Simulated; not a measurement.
# Be5Au, a composed functional: a self-consistent calculation at fixed positions

Program: an electronic-structure code (development build), plane waves with its own PAW datasets. The cell is a known structure type with other elements put in, at an estimated volume, with no exact symmetry. It was generated, and needn't be a real material.

## Input

Lengths are in Å, energies in eV and positions fractional. Keys for the starting density, mixing and convergence are left out.

```yaml
crystal:
  lattice:
    - [0.00935548, 3.0755949, 3.04771487]
    - [2.94657737, 0.01165667, 3.04541367]
    - [2.92671235, 3.05342869, 0.03152169]
  atoms:
    - { symbol: Be, position: [0.604409, 0.66716, 0.607297] }
    - { symbol: Be, position: [0.142468, 0.602846, 0.623068] }
    - { symbol: Be, position: [0.621375, 0.640618, 0.12126] }
    - { symbol: Be, position: [0.632329, 0.111761, 0.636284] }
    - { symbol: Au, position: [0.007331, 0.986453, 0.004403] }
    - { symbol: Be, position: [0.228363, 0.256418, 0.24463] }
kpoints:
  mp_grid: { grid: [5, 5, 5], shift: [0.5, 0.5, 0.5] }
magnetization:
  spin_polarized: false
scf:
  occupations: { method: fermi_dirac }
  lower_state_search: "off"
hamiltonian:
  pseudopotentials: { kind: paw }
  xc:
    exchange: { pbe: { weight: 1.0, kappa: 0.762, mu: 0.1235 } }
    correlation: lyp
basis:
  ecutwfc: 420
```

## Result

- Free energy: -13424.7221 eV per cell, -2237.4537 eV per atom (its zero depends on the PAW datasets)
- Energy extrapolated to zero smearing: -13424.7056 eV per cell
- Valence electrons: 29
- k-points at the start of the run: 63
- Spin: not polarised

Electrons near each atom are the smooth valence density's integral over a sphere (radii in Å: Be 1.31, Au 1.40). The spheres may overlap, only waves up to 11 Å⁻¹ are summed, and the values aren't ionic charges.

| Atom | Electrons |
|---|---|
| Be 1 | 2.58 |
| Be 2 | 2.53 |
| Be 3 | 2.56 |
| Be 4 | 2.55 |
| Au 5 | 18.26 |
| Be 6 | 1.98 |

Long-wave Fourier components of the smooth valence density, as its integral over the cell times exp(-iG·r), in electrons:

| h k l | d, Å | Re | Im |
|---|---|---|---|
| 1 1 1 | 3.490 | 11.7 | -0.32 |
| 1 0 0 | 3.476 | 11.8 | -0.27 |
| 0 1 0 | 3.474 | 12.0 | 1.77 |
| 0 0 1 | 3.442 | 11.8 | 0.08 |
| 1 0 1 | 3.058 | 11.4 | -0.96 |
| 1 1 0 | 3.031 | 11.0 | 0.40 |
| 0 1 1 | 2.932 | 10.9 | 0.67 |
| 2 1 1 | 2.165 | 8.15 | -0.25 |
| 0 1 -1 | 2.141 | 7.92 | 0.81 |
| 1 -1 0 | 2.120 | 7.77 | -0.82 |
| 1 2 1 | 2.118 | 7.82 | 0.78 |
| 1 1 2 | 2.113 | 7.82 | -0.12 |
| 1 0 -1 | 2.097 | 7.72 | -0.10 |
| 2 0 1 | 1.841 | 5.89 | -0.79 |

This state isn't known to be the ground state.
